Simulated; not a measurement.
# LiSO4Si, a composed functional: a self-consistent calculation at fixed positions

Program: an electronic-structure code (development build), plane waves with its own PAW datasets. The cell is a known structure type with other elements put in, then strained and with its atoms displaced. It was generated, and needn't be a real material.

## Input

Lengths are in Å, energies in eV and positions fractional. Keys for the starting density, mixing and convergence are left out.

```yaml
crystal:
  lattice:
    - [0.003955, 4.627218, -0.001635]
    - [4.625214, 0.003955, 0.000775]
    - [2.313985, 2.316852, -3.588247]
  atoms:
    - { symbol: Li, position: [0.536998, 0.513624, 0.99185] }
    - { symbol: S, position: [0.779514, 0.293797, 0.45078] }
    - { symbol: O, position: [0.301906, 0.420834, 0.748353] }
    - { symbol: O, position: [0.606922, 0.054218, 0.257752] }
    - { symbol: O, position: [0.973518, 0.902945, 0.739221] }
    - { symbol: O, position: [0.175853, 0.689682, 0.278995] }
    - { symbol: Si, position: [0.020662, 0.005672, 0.989034] }
kpoints:
  mp_grid: { grid: [5, 5, 5], shift: [0.0, 0.0, 0.5] }
magnetization:
  spin_polarized: false
scf:
  occupations: { method: fermi_dirac, width: 0.1389 }
  lower_state_search: "off"
hamiltonian:
  pseudopotentials: { kind: paw }
  xc: { exchange: r2scan, correlation: pbe }
basis:
  ecutwfc: 500
```

## Result

- Free energy: -4020.4351 eV per cell, -574.3479 eV per atom (its zero depends on the PAW datasets)
- Energy extrapolated to zero smearing: -4020.3482 eV per cell
- Valence electrons: 37
- k-points at the start of the run: 63
- Spin: not polarised

Electrons near each atom are the smooth valence density's integral over a sphere (radii in Å: Li 1.40, S 1.32, O 0.95, Si 1.40). The spheres may overlap, only waves up to 11 Å⁻¹ are summed, and the values aren't ionic charges.

| Atom | Electrons |
|---|---|
| Li 1 | 3.13 |
| S 2 | 4.94 |
| O 3 | 5.59 |
| O 4 | 5.61 |
| O 5 | 5.76 |
| O 6 | 5.55 |
| Si 7 | 5.40 |

Long-wave Fourier components of the smooth valence density, as its integral over the cell times exp(-iG·r), in electrons:

| h k l | d, Å | Re | Im |
|---|---|---|---|
| 1 0 1 | 3.890 | 2.07 | 2.77 |
| 0 1 0 | 3.888 | 1.18 | 0.41 |
| 1 0 0 | 3.888 | 1.84 | -1.75 |
| 0 1 1 | 3.887 | 1.66 | -0.68 |
| 0 0 1 | 3.588 | -0.97 | -0.60 |
| 1 1 1 | 3.274 | -0.98 | 0.72 |
| 1 -1 0 | 3.268 | -1.15 | 1.62 |
| 1 1 2 | 2.419 | 0.21 | -11.9 |
| 1 1 0 | 2.418 | 5.85 | 11.2 |
| 1 -1 1 | 2.417 | 3.96 | 13.9 |
| 1 -1 -1 | 2.415 | 4.13 | -14.0 |
| 2 0 1 | 2.314 | -6.39 | 1.76 |
| 0 2 1 | 2.313 | -7.63 | 2.68 |
| 1 0 2 | 2.125 | -2.01 | 4.09 |

This state isn't known to be the ground state.
